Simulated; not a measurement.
# Rb4Na2Cr2F12, PBE: a self-consistent calculation at fixed positions

Program: an electronic-structure code (development build), plane waves with its own PAW datasets. The cell is strained, with displaced atoms. It was generated, and needn't be a real material.

## Input

Lengths are in Å, energies in eV and positions fractional. Keys for the starting density, mixing and convergence are left out.

```yaml
crystal:
  lattice:
    - [-4.036495, -0.142252, 4.318377]
    - [3.999108, 0.118199, 4.28099]
    - [0.260451, 8.494724, -0.024052]
  atoms:
    - { symbol: Rb, position: [0.003651, 0.550847, 0.253841] }
    - { symbol: Rb, position: [0.498265, 0.993398, 0.74389] }
    - { symbol: Rb, position: [0.007509, 0.526381, 0.726248] }
    - { symbol: Rb, position: [0.496121, 0.002969, 0.251281] }
    - { symbol: Na, position: [0.99641, 0.966274, 0.50871] }
    - { symbol: Na, position: [0.537483, 0.530315, 0.992304] }
    - { symbol: Cr, position: [0.981184, 0.014894, 0.999352] }
    - { symbol: Cr, position: [0.526884, 0.532928, 0.489064] }
    - { symbol: F, position: [0.272721, 0.780337, 0.491663] }
    - { symbol: F, position: [0.737427, 0.270603, 0.989581] }
    - { symbol: F, position: [0.007941, 0.997943, 0.229434] }
    - { symbol: F, position: [0.528663, 0.551048, 0.710664] }
    - { symbol: F, position: [0.259218, 0.762117, 0.991018] }
    - { symbol: F, position: [0.702044, 0.258654, 0.496137] }
    - { symbol: F, position: [0.961265, 0.037291, 0.775021] }
    - { symbol: F, position: [0.465973, 0.455906, 0.30273] }
    - { symbol: F, position: [0.22854, 0.298469, 0.986143] }
    - { symbol: F, position: [0.731378, 0.717073, 0.51299] }
    - { symbol: F, position: [0.298061, 0.19646, 0.48728] }
    - { symbol: F, position: [0.75919, 0.766778, 0.983452] }
kpoints:
  mp_grid: { grid: [3, 3, 2], shift: [0.5, 0.0, 0.5] }
magnetization:
  spin_polarized: false
scf:
  occupations: { method: fermi_dirac }
  lower_state_search: "off"
hamiltonian:
  pseudopotentials: { kind: paw }
  xc: pbe
basis:
  ecutwfc: 420
```

## Result

- Free energy: -32512.3791 eV per cell, -1625.6190 eV per atom (its zero depends on the PAW datasets)
- Energy extrapolated to zero smearing: -32511.9749 eV per cell
- Valence electrons: 166
- k-points at the start of the run: 9
- Spin: not polarised

Electrons near each atom are the smooth valence density's integral over a sphere (radii in Å: Rb 1.40, Na 1.40, Cr 1.40, F 0.96). The spheres may overlap, only waves up to 11 Å⁻¹ are summed, and the values aren't ionic charges.

| Atom | Electrons |
|---|---|
| Rb 1 | 7.49 |
| Rb 2 | 7.52 |
| Rb 3 | 7.49 |
| Rb 4 | 7.50 |
| Na 5 | 8.70 |
| Na 6 | 9.06 |
| Cr 7 | 13.54 |
| Cr 8 | 15.38 |
| F 9 | 6.74 |
| F 10 | 6.73 |
| F 11 | 6.71 |
| F 12 | 6.74 |
| F 13 | 6.69 |
| F 14 | 6.74 |
| F 15 | 6.72 |
| F 16 | 6.80 |
| F 17 | 6.66 |
| F 18 | 6.83 |
| F 19 | 6.69 |
| F 20 | 6.72 |

Long-wave Fourier components of the smooth valence density, as the integral over the cell of the density times exp(-iG·r), in electrons:

| h k l | d, Å | Re | Im |
|---|---|---|---|
| 0 0 1 | 8.482 | -3.56 | 1.81 |
| 1 0 0 | 5.892 | -5.01 | 5.65 |
| 0 1 0 | 5.841 | 1.23 | 7.14 |
| 1 0 -1 | 4.956 | 23.7 | 1.01 |
| 0 1 1 | 4.909 | 7.97 | -3.77 |
| 1 0 1 | 4.730 | 12.3 | 2.13 |
| 0 1 -1 | 4.718 | 12.6 | -3.51 |
| 1 1 0 | 4.300 | 35.7 | -4.32 |
| 0 0 2 | 4.241 | 41.0 | 5.82 |
| 1 -1 0 | 4.012 | 36.1 | -3.68 |
| 1 1 -1 | 3.843 | -5.49 | 3.40 |
| 1 1 1 | 3.827 | 6.39 | 1.81 |
| 1 -1 -1 | 3.718 | 5.63 | 11.0 |
| 1 -1 1 | 3.541 | -6.19 | 11.4 |

This state isn't known to be the ground state. Spin polarisation was switched off, and a magnetic state may lie much lower.
